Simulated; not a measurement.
# Y2Cr2O8, PBE: a self-consistent calculation at fixed positions

Program: an electronic-structure code (development build), plane waves with its own PAW datasets. The cell is a known structure type with other elements put in, then strained and with its atoms displaced. It was generated, and needn't be a real material.

## Input

Lengths are in Å, energies in eV and positions fractional. Keys for the starting density, mixing and convergence are left out.

```yaml
crystal:
  lattice:
    - [-3.591491, 3.560734, 3.140574]
    - [3.579152, -3.582423, 3.151244]
    - [3.600948, 3.591881, -3.165323]
  atoms:
    - { symbol: "Y", position: [0.965515, 0.994326, 0.00396] }
    - { symbol: "Y", position: [0.746335, 0.24391, 0.482678] }
    - { symbol: Cr, position: [0.495017, 0.499215, 0.013216] }
    - { symbol: Cr, position: [0.275385, 0.758872, 0.515949] }
    - { symbol: O, position: [0.510355, 0.342782, 0.182967] }
    - { symbol: O, position: [0.083751, 0.405433, 0.332256] }
    - { symbol: O, position: [0.167004, 0.34921, 0.836201] }
    - { symbol: O, position: [0.078248, 0.76564, 0.677963] }
    - { symbol: O, position: [0.245448, 0.917633, 0.314475] }
    - { symbol: O, position: [0.659304, 0.469172, 0.805537] }
    - { symbol: O, position: [0.622775, 0.926802, 0.701692] }
    - { symbol: O, position: [0.678579, 0.843953, 0.166002] }
kpoints:
  mp_grid: { grid: [4, 4, 4], shift: [0.5, 0.0, 0.0] }
magnetization:
  spin_polarized: false
scf:
  occupations: { method: fermi_dirac }
  lower_state_search: "off"
hamiltonian:
  pseudopotentials: { kind: paw }
  xc: pbe
basis:
  ecutwfc: 420
```

## Result

- Free energy: -19002.6817 eV per cell, -1583.5568 eV per atom (its zero depends on the PAW datasets)
- Energy extrapolated to zero smearing: -19002.5191 eV per cell
- Valence electrons: 98
- k-points at the start of the run: 32
- Spin: not polarised

Electrons near each atom are the smooth valence density's integral over a sphere (radii in Å: Y 1.40, Cr 1.40, O 0.95). The spheres may overlap, only waves up to 11 Å⁻¹ are summed, and the values aren't ionic charges.

| Atom | Electrons |
|---|---|
| Y 1 | 8.99 |
| Y 2 | 8.81 |
| Cr 3 | 17.12 |
| Cr 4 | 16.06 |
| O 5 | 5.85 |
| O 6 | 5.76 |
| O 7 | 5.82 |
| O 8 | 5.67 |
| O 9 | 5.68 |
| O 10 | 5.64 |
| O 11 | 5.81 |
| O 12 | 5.85 |

Long-wave Fourier components of the smooth valence density, as its integral over the cell times exp(-iG·r), in electrons:

| h k l | d, Å | Re | Im |
|---|---|---|---|
| 0 0 1 | 5.074 | 0.85 | -0.34 |
| 1 -1 0 | 5.061 | 0.81 | 3.02 |
| 1 0 -1 | 4.741 | -5.77 | 6.75 |
| 0 1 -1 | 4.740 | -4.37 | -6.21 |
| 0 1 0 | 4.723 | -5.70 | 6.04 |
| 1 0 0 | 4.708 | -8.13 | -4.20 |
| 1 -1 -1 | 3.590 | 39.9 | 3.05 |
| 1 -1 1 | 3.576 | 39.4 | 0.02 |
| 1 1 -1 | 3.146 | 0.99 | 4.09 |
| 1 0 -2 | 2.868 | -9.55 | -12.2 |
| 0 1 -2 | 2.865 | -14.6 | 9.50 |
| 2 -1 -1 | 2.856 | -13.7 | -10.5 |
| 1 -2 1 | 2.856 | -12.2 | -7.96 |
| 1 -2 0 | 2.856 | -10.5 | 11.0 |

This state isn't known to be the ground state.
